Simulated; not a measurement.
# Cu3NbSe4, LDA with spin-orbit coupling: a self-consistent calculation at fixed positions

Program: an electronic-structure code (development build), plane waves with its own PAW datasets. The cell is a known structure type with other elements put in, at an estimated volume. It was generated, and needn't be a real material.

## Input

Lengths are in Å, energies in eV and positions fractional. Keys for the starting density, mixing and convergence are left out.

```yaml
crystal:
  lattice:
    - [5.758994, 0.0, 0.0]
    - [0.0, 5.758994, 0.0]
    - [0.0, 0.0, 5.758994]
  atoms:
    - { symbol: Cu, position: [0.5, 0.0, 0.0] }
    - { symbol: Cu, position: [0.0, 0.5, 0.0] }
    - { symbol: Cu, position: [0.0, 0.0, 0.5] }
    - { symbol: Nb, position: [0.0, 0.0, 0.0] }
    - { symbol: Se, position: [0.2426, 0.2426, 0.2426] }
    - { symbol: Se, position: [0.2426, 0.7574, 0.7574] }
    - { symbol: Se, position: [0.7574, 0.7574, 0.2426] }
    - { symbol: Se, position: [0.7574, 0.2426, 0.7574] }
kpoints:
  mp_grid: { grid: [3, 3, 3], shift: [0.0, 0.0, 0.0] }
magnetization:
  noncollinear: true
  spin_orbit: true
scf:
  occupations: { method: fermi_dirac, width: 0.0368 }
hamiltonian:
  pseudopotentials: { kind: paw_fr }
  xc: lda
basis:
  ecutwfc: 420
```

## Result

- Free energy: -45648.8442 eV per cell, -5706.1055 eV per atom (its zero depends on the PAW datasets)
- Energy extrapolated to zero smearing: -45648.8442 eV per cell
- Valence electrons: 134
- k-points at the start of the run: 4
- Spin: spinor wavefunctions, with every site's spin moment under 0.01 μB

Electrons near each atom are the smooth valence density's integral over a sphere (radii in Å: Cu 1.40, Nb 1.40, Se 1.40). The spheres may overlap, only waves up to 11 Å⁻¹ are summed, and the values aren't ionic charges.

| Atom | Electrons |
|---|---|
| Cu 1 | 18.59 |
| Cu 2 | 18.59 |
| Cu 3 | 18.59 |
| Nb 4 | 11.58 |
| Se 5 | 15.12 |
| Se 6 | 15.12 |
| Se 7 | 15.12 |
| Se 8 | 15.12 |

Long-wave Fourier components of the smooth valence density, as its integral over the cell times exp(-iG·r), in electrons:

| h k l | d, Å | Re | Im |
|---|---|---|---|
| 0 0 1 | 5.759 | 30.7 | 0.00 |
| 0 1 0 | 5.759 | 30.7 | 0.00 |
| 1 0 0 | 5.759 | 30.7 | 0.00 |
| 0 1 1 | 4.072 | -7.29 | 0.00 |
| 0 1 -1 | 4.072 | -7.29 | 0.00 |
| 1 0 1 | 4.072 | -7.29 | 0.00 |
| 1 0 -1 | 4.072 | -7.29 | 0.00 |
| 1 1 0 | 4.072 | -7.29 | 0.00 |
| 1 -1 0 | 4.072 | -7.29 | 0.00 |
| 1 1 1 | 3.325 | -38.1 | 46.1 |
| 1 1 -1 | 3.325 | -38.1 | -46.1 |
| 1 -1 1 | 3.325 | -38.1 | -46.1 |
| 1 -1 -1 | 3.325 | -38.1 | 46.1 |
| 0 0 2 | 2.880 | 7.17 | 0.00 |

This state isn't known to be the ground state.
